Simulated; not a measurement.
# Hf5Pt4Ir3, a composed functional: a self-consistent calculation at fixed positions

Program: an electronic-structure code (development build), plane waves with its own PAW datasets. The cell is a stack of two films. It was generated, and needn't be a real material.

## Input

Lengths are in Å, energies in eV and positions fractional. Keys for the starting density, mixing and convergence are left out.

```yaml
crystal:
  lattice:
    - [3.530467, -0.018974, -0.125208]
    - [0.018974, -3.641566, 0.025451]
    - [-0.592669, -0.120472, 16.3967]
  atoms:
    - { symbol: Hf, position: [0.118185, 0.455612, 0.046726] }
    - { symbol: Hf, position: [0.161337, 0.47109, 0.20993] }
    - { symbol: Hf, position: [0.057947, 0.476815, 0.382399] }
    - { symbol: Hf, position: [0.121488, 0.491427, 0.55689] }
    - { symbol: Pt, position: [0.561823, 0.939192, 0.124128] }
    - { symbol: Pt, position: [0.638114, 0.981361, 0.300843] }
    - { symbol: Pt, position: [0.612722, 0.004495, 0.470891] }
    - { symbol: Pt, position: [0.674176, 0.993664, 0.648229] }
    - { symbol: Ir, position: [0.026064, 0.699005, 0.781853] }
    - { symbol: Ir, position: [0.504493, 0.681758, 0.910887] }
    - { symbol: Ir, position: [0.578524, 0.181237, 0.769431] }
    - { symbol: Hf, position: [0.031029, 0.205453, 0.895607] }
kpoints:
  mp_grid: { grid: [5, 5, 2], shift: [0.5, 0.0, 0.5] }
magnetization:
  spin_polarized: false
scf:
  occupations: { method: gaussian, width: 0.2031 }
  lower_state_search: "off"
hamiltonian:
  pseudopotentials: { kind: paw }
  xc: { exchange: r2scan, correlation: pbe }
basis:
  ecutwfc: 500
```

## Result

- Free energy: -164636.0519 eV per cell, -13719.6710 eV per atom (its zero depends on the PAW datasets)
- Energy extrapolated to zero smearing: -164635.9611 eV per cell
- Valence electrons: 253
- k-points at the start of the run: 25
- Spin: not polarised

Electrons near each atom are the smooth valence density's integral over a sphere (radii in Å: Hf 1.40, Pt 1.40, Ir 1.40). The spheres may overlap, only waves up to 11 Å⁻¹ are summed, and the values aren't ionic charges.

| Atom | Electrons |
|---|---|
| Hf 1 | 24.20 |
| Hf 2 | 24.11 |
| Hf 3 | 24.10 |
| Hf 4 | 23.85 |
| Pt 5 | 17.23 |
| Pt 6 | 17.21 |
| Pt 7 | 17.16 |
| Pt 8 | 17.44 |
| Ir 9 | 16.58 |
| Ir 10 | 16.50 |
| Ir 11 | 16.85 |
| Hf 12 | 24.86 |

Long-wave Fourier components of the smooth valence density, as its integral over the cell times exp(-iG·r), in electrons:

| h k l | d, Å | Re | Im |
|---|---|---|---|
| 0 0 1 | 16.364 | 6.84 | -1.34 |
| 0 0 2 | 8.182 | 0.52 | 13.9 |
| 0 0 3 | 5.455 | -18.6 | 5.76 |
| 0 0 4 | 4.091 | -15.1 | -9.71 |
| 0 1 0 | 3.641 | -25.1 | -13.9 |
| 0 1 1 | 3.566 | -2.73 | 14.7 |
| 0 1 -1 | 3.543 | -9.03 | -24.3 |
| 1 0 0 | 3.523 | 29.8 | -15.8 |
| 1 0 -1 | 3.497 | 19.0 | -13.9 |
| 1 0 1 | 3.395 | -12.7 | -17.0 |
| 0 1 2 | 3.345 | -9.78 | -2.01 |
| 1 0 -2 | 3.324 | 20.1 | -28.5 |
| 0 1 -2 | 3.308 | -26.5 | -5.89 |
| 0 0 5 | 3.273 | -1.28 | 6.74 |

This state isn't known to be the ground state.
